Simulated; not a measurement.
# MgLa, r2SCAN: a self-consistent calculation at fixed positions

Program: an electronic-structure code (development build), plane waves with its own PAW datasets. The cell is a crystal's, with a point defect. It was generated, and needn't be a real material.

## Input

Lengths are in Å, energies in eV and positions fractional. Keys for the starting density, mixing and convergence are left out.

```yaml
crystal:
  lattice:
    - [3.923774, 0.022117, 0.002247]
    - [0.022117, 3.876691, 0.002756]
    - [0.002247, 0.002756, 3.956728]
  atoms:
    - { symbol: Mg, position: [0.014484, 0.970898, 0.981507] }
    - { symbol: La, position: [0.499536, 0.437882, 0.501875] }
kpoints:
  mp_grid: { grid: [5, 5, 5], shift: [0.0, 0.0, 0.0] }
magnetization:
  spin_polarized: false
scf:
  occupations: { method: tetrahedron }
  lower_state_search: "off"
hamiltonian:
  pseudopotentials: { kind: paw }
  xc: r2scan
basis:
  ecutwfc: 500
```

## Result

- Free energy: -8191.2848 eV per cell, -4095.6424 eV per atom (its zero depends on the PAW datasets)
- Valence electrons: 21
- k-points at the start of the run: 63
- Spin: not polarised

Electrons near each atom are the smooth valence density's integral over a sphere (radii in Å: Mg 1.40, La 1.40). The spheres may overlap, only waves up to 11 Å⁻¹ are summed, and the values aren't ionic charges.

| Atom | Electrons |
|---|---|
| Mg 1 | 8.94 |
| La 2 | 8.21 |

Long-wave Fourier components of the smooth valence density, as its integral over the cell times exp(-iG·r), in electrons:

| h k l | d, Å | Re | Im |
|---|---|---|---|
| 0 0 1 | 3.957 | 2.10 | 1.00 |
| 1 0 0 | 3.924 | 2.15 | -0.74 |
| 0 1 0 | 3.877 | 2.53 | -0.73 |
| 1 0 1 | 2.788 | 10.2 | 0.14 |
| 1 0 -1 | 2.784 | 10.1 | -1.36 |
| 1 1 0 | 2.773 | 9.92 | 1.92 |
| 0 1 1 | 2.771 | 9.65 | 3.26 |
| 0 1 -1 | 2.767 | 9.89 | 1.77 |
| 1 -1 0 | 2.742 | 9.60 | -3.09 |
| 1 1 1 | 2.273 | 3.93 | 0.44 |
| 1 1 -1 | 2.269 | 4.08 | -1.02 |
| 1 -1 -1 | 2.254 | 3.62 | -1.52 |
| 1 -1 1 | 2.254 | 4.02 | -0.11 |
| 0 0 2 | 1.978 | 6.96 | 1.29 |

This state isn't known to be the ground state.
